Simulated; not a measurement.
# Cu4Ag3Se4, r2SCAN: a self-consistent calculation at fixed positions

Program: an electronic-structure code (development build), plane waves with its own PAW datasets. The cell is a crystal's, with a point defect. It was generated, and needn't be a real material.

## Input

Lengths are in Å, energies in eV and positions fractional. Keys for the starting density, mixing and convergence are left out.

```yaml
crystal:
  lattice:
    - [4.191234, 4.055958, 0.202593]
    - [-4.134038, 3.998271, 0.031974]
    - [0.131134, 0.181833, 6.544472]
  atoms:
    - { symbol: Cu, position: [0.486001, 0.239933, 0.109865] }
    - { symbol: Cu, position: [0.01293, 0.728076, 0.111724] }
    - { symbol: Cu, position: [0.998862, 0.236661, 0.890533] }
    - { symbol: Cu, position: [0.495328, 0.756189, 0.914854] }
    - { symbol: Ag, position: [0.244933, 0.968498, 0.452035] }
    - { symbol: Ag, position: [0.751187, 0.494119, 0.431937] }
    - { symbol: Ag, position: [0.253154, 0.494822, 0.544648] }
    - { symbol: Se, position: [0.250106, 0.987449, 0.858931] }
    - { symbol: Se, position: [0.762961, 0.504818, 0.88332] }
    - { symbol: Se, position: [0.737393, 0.008813, 0.140016] }
    - { symbol: Se, position: [0.265866, 0.511598, 0.143091] }
kpoints:
  mp_grid: { grid: [3, 3, 3], shift: [0.5, 0.5, 0.5] }
magnetization:
  spin_polarized: false
scf:
  occupations: { method: fermi_dirac }
  lower_state_search: "off"
hamiltonian:
  pseudopotentials: { kind: paw }
  xc: r2scan
total_charge: -1
basis:
  ecutwfc: 500
```

## Result

- Free energy: -71232.8378 eV per cell, -6475.7125 eV per atom (its zero depends on the PAW datasets)
- Energy extrapolated to zero smearing: -71232.7970 eV per cell
- Valence electrons: 198
- k-points at the start of the run: 14
- Spin: not polarised

Electrons near each atom are the smooth valence density's integral over a sphere (radii in Å: Cu 1.40, Ag 1.40, Se 1.40). The spheres may overlap, only waves up to 11 Å⁻¹ are summed, and the values aren't ionic charges.

| Atom | Electrons |
|---|---|
| Cu 1 | 19.41 |
| Cu 2 | 19.25 |
| Cu 3 | 19.20 |
| Cu 4 | 19.32 |
| Ag 5 | 17.94 |
| Ag 6 | 17.88 |
| Ag 7 | 17.99 |
| Se 8 | 15.76 |
| Se 9 | 15.56 |
| Se 10 | 15.58 |
| Se 11 | 15.92 |

Long-wave Fourier components of the smooth valence density, as its integral over the cell times exp(-iG·r), in electrons:

| h k l | d, Å | Re | Im |
|---|---|---|---|
| 0 0 1 | 6.532 | 46.1 | -11.5 |
| 1 0 0 | 5.819 | -1.06 | -20.1 |
| 0 1 0 | 5.748 | -16.2 | 3.86 |
| 1 0 1 | 4.502 | 3.31 | 19.1 |
| 0 1 1 | 4.343 | 15.8 | 1.56 |
| 0 1 -1 | 4.288 | 11.7 | -0.71 |
| 1 0 -1 | 4.204 | -8.18 | 10.3 |
| 1 -1 0 | 4.160 | -8.50 | -14.7 |
| 1 1 0 | 4.022 | 3.05 | -14.7 |
| 1 -1 1 | 3.574 | -17.4 | 16.1 |
| 1 1 1 | 3.515 | 55.4 | 9.36 |
| 1 -1 -1 | 3.447 | 13.1 | 9.55 |
| 1 1 -1 | 3.342 | -62.2 | 8.76 |
| 0 0 2 | 3.266 | 40.7 | 9.18 |

This state isn't known to be the ground state.
